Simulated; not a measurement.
# LaNi5, a composed functional: a self-consistent calculation at fixed positions

Program: an electronic-structure code (development build), plane waves with its own PAW datasets. The cell matches entry 1000025 of the Crystallography Open Database, at 1.033 times its volume per atom.

## Input

Lengths are in Å, energies in eV and positions fractional. Keys for the starting density, mixing and convergence are left out.

```yaml
crystal:
  lattice:
    - [2.533201, 4.38763, 0.0]
    - [-2.533201, 4.38763, 0.0]
    - [0.0, 0.0, 4.030177]
  atoms:
    - { symbol: La, position: [0.0, 0.0, 0.0] }
    - { symbol: Ni, position: [0.3333, 0.3334, 0.0] }
    - { symbol: Ni, position: [0.6666, 0.6667, 0.0] }
    - { symbol: Ni, position: [0.5, 0.5, 0.5] }
    - { symbol: Ni, position: [0.5, 0.0, 0.5] }
    - { symbol: Ni, position: [0.0, 0.5, 0.5] }
kpoints:
  mp_grid: { grid: [4, 4, 5], shift: [0.0, 0.0, 0.5] }
magnetization:
  spin_polarized: false
scf:
  occupations: { method: fermi_dirac, width: 0.0805 }
  lower_state_search: "off"
hamiltonian:
  pseudopotentials: { kind: paw }
  xc: { exchange: { rpbe: 0.67, slater: 0.33 }, correlation: pbe }
basis:
  ecutwfc: 420
```

## Result

- Free energy: -35234.9870 eV per cell, -5872.4978 eV per atom (its zero depends on the PAW datasets)
- Energy extrapolated to zero smearing: -35234.8996 eV per cell
- Valence electrons: 101
- k-points at the start of the run: 21
- Spin: not polarised

Electrons near each atom are the smooth valence density's integral over a sphere (radii in Å: La 1.40, Ni 1.38). The spheres may overlap, only waves up to 11 Å⁻¹ are summed, and the values aren't ionic charges.

| Atom | Electrons |
|---|---|
| La 1 | 8.33 |
| Ni 2 | 17.76 |
| Ni 3 | 17.76 |
| Ni 4 | 17.78 |
| Ni 5 | 17.78 |
| Ni 6 | 17.78 |

Long-wave Fourier components of the smooth valence density, as its integral over the cell times exp(-iG·r), in electrons:

| h k l | d, Å | Re | Im |
|---|---|---|---|
| 0 1 0 | 4.388 | -24.7 | 0.00 |
| 1 0 0 | 4.388 | -24.7 | 0.00 |
| 1 1 0 | 4.388 | -24.7 | 0.00 |
| 0 0 1 | 4.030 | -9.14 | 0.00 |
| 0 1 1 | 2.968 | 3.93 | 0.00 |
| 0 1 -1 | 2.968 | 3.93 | 0.00 |
| 1 0 1 | 2.968 | 3.93 | 0.00 |
| 1 0 -1 | 2.968 | 3.93 | 0.00 |
| 1 1 1 | 2.968 | 3.94 | 0.00 |
| 1 1 -1 | 2.968 | 3.94 | 0.00 |
| 1 -1 0 | 2.533 | 15.1 | 0.02 |
| 1 2 0 | 2.533 | 15.1 | -0.01 |
| 2 1 0 | 2.533 | 15.1 | 0.01 |
| 0 2 0 | 2.194 | 24.3 | 0.01 |

This state isn't known to be the ground state.
